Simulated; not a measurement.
# F3Eu2, PBE: a self-consistent calculation at fixed positions

Program: an electronic-structure code (development build), plane waves with its own PAW datasets. The system is an isolated atom, molecule or cluster in a periodic box.

## Input

Lengths are in Å, energies in eV and positions fractional. Keys for the starting density, mixing and convergence are left out.

```yaml
crystal:
  lattice:
    - [16.551074, 0.0, 0.0]
    - [0.0, 16.551074, 0.0]
    - [0.0, 0.0, 16.551074]
  atoms:
    - { symbol: F, position: [0.5, 0.5, 0.5] }
    - { symbol: Eu, position: [0.416153665, 0.416153665, 0.416153665] }
    - { symbol: F, position: [0.33230733, 0.5, 0.5] }
    - { symbol: Eu, position: [0.416153665, 0.583846335, 0.583846335] }
    - { symbol: F, position: [0.5, 0.5, 0.33230733] }
kpoints:
  mp_grid: { grid: [1, 1, 1], shift: [0.0, 0.0, 0.0] }
magnetization:
  spin_polarized: false
scf:
  occupations: { method: fermi_dirac }
  lower_state_search: "off"
hamiltonian:
  pseudopotentials: { kind: paw }
  xc: pbe
total_charge: -1
basis:
  ecutwfc: 420
```

## Result

- Free energy: -19948.9847 eV per cell, -3989.7969 eV per atom (its zero depends on the PAW datasets)
- Energy extrapolated to zero smearing: -19947.9834 eV per cell
- Valence electrons: 56
- k-points at the start of the run: 1
- Spin: not polarised

Electrons near each atom are the smooth valence density's integral over a sphere (radii in Å: F 0.96, Eu 1.40). The spheres may overlap, only waves up to 11 Å⁻¹ are summed, and the values aren't ionic charges.

| Atom | Electrons |
|---|---|
| F 1 | 6.66 |
| Eu 2 | 14.69 |
| F 3 | 6.66 |
| Eu 4 | 14.67 |
| F 5 | 6.62 |

Long-wave Fourier components of the smooth valence density, as its integral over the cell times exp(-iG·r), in electrons:

| h k l | d, Å | Re | Im |
|---|---|---|---|
| 0 0 1 | 16.551 | -46.4 | -6.15 |
| 0 1 0 | 16.551 | -50.1 | 0.14 |
| 1 0 0 | 16.551 | -46.6 | -22.9 |
| 0 1 1 | 11.703 | 33.4 | 6.12 |
| 0 1 -1 | 11.703 | 49.9 | -6.22 |
| 1 0 1 | 11.703 | 38.2 | 26.3 |
| 1 0 -1 | 11.703 | 38.0 | 14.0 |
| 1 1 0 | 11.703 | 41.8 | 19.9 |
| 1 -1 0 | 11.703 | 41.8 | 20.2 |
| 1 1 1 | 9.556 | -27.4 | -19.9 |
| 1 1 -1 | 9.556 | -40.9 | -15.6 |
| 1 -1 1 | 9.556 | -41.1 | -28.1 |
| 1 -1 -1 | 9.556 | -27.1 | -7.63 |
| 0 0 2 | 8.275 | 25.2 | 5.97 |

This state isn't known to be the ground state.
